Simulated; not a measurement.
# MnAs, r2SCAN: a self-consistent calculation at fixed positions

Program: an electronic-structure code (development build), plane waves with its own PAW datasets. The cell is a known structure type with other elements put in, at an estimated volume. It was generated, and needn't be a real material.

## Input

Lengths are in Å, energies in eV and positions fractional. Keys for the starting density, mixing and convergence are left out.

```yaml
crystal:
  lattice:
    - [0.0, 2.77348, 2.77348]
    - [2.77348, 0.0, 2.77348]
    - [2.77348, 2.77348, 0.0]
  atoms:
    - { symbol: Mn, position: [0.0, 0.0, 0.0] }
    - { symbol: As, position: [0.25, 0.25, 0.25] }
kpoints:
  mp_grid: { grid: [6, 6, 6], shift: [0.0, 0.0, 0.0] }
magnetization:
  spin_polarized: false
scf:
  occupations: { method: cold, width: 0.0448 }
  lower_state_search: "off"
hamiltonian:
  pseudopotentials: { kind: paw }
  xc: r2scan
basis:
  ecutwfc: 500
```

## Result

- Free energy: -8766.9721 eV per cell, -4383.4860 eV per atom (its zero depends on the PAW datasets)
- Energy extrapolated to zero smearing: -8766.9721 eV per cell
- Valence electrons: 30
- k-points at the start of the run: 16
- Spin: not polarised

Electrons near each atom are the smooth valence density's integral over a sphere (radii in Å: Mn 1.40, As 1.40). The spheres may overlap, only waves up to 11 Å⁻¹ are summed, and the values aren't ionic charges.

| Atom | Electrons |
|---|---|
| Mn 1 | 14.48 |
| As 2 | 14.27 |

Long-wave Fourier components of the smooth valence density, as its integral over the cell times exp(-iG·r), in electrons:

| h k l | d, Å | Re | Im |
|---|---|---|---|
| 0 0 1 | 3.203 | 10.8 | -10.5 |
| 0 1 0 | 3.203 | 10.8 | -10.5 |
| 1 0 0 | 3.203 | 10.8 | -10.5 |
| 1 1 1 | 3.203 | 10.8 | 10.5 |
| 0 1 1 | 2.773 | 0.38 | 0.00 |
| 1 0 1 | 2.773 | 0.38 | 0.00 |
| 1 1 0 | 2.773 | 0.38 | 0.00 |
| 1 2 1 | 1.961 | 14.4 | 0.00 |
| 2 1 1 | 1.961 | 14.4 | 0.00 |
| 0 1 -1 | 1.961 | 14.4 | 0.00 |
| 1 0 -1 | 1.961 | 14.4 | 0.00 |
| 1 1 2 | 1.961 | 14.4 | 0.00 |
| 1 -1 0 | 1.961 | 14.4 | 0.00 |
| 0 1 2 | 1.673 | 6.10 | 5.76 |

This state isn't known to be the ground state.
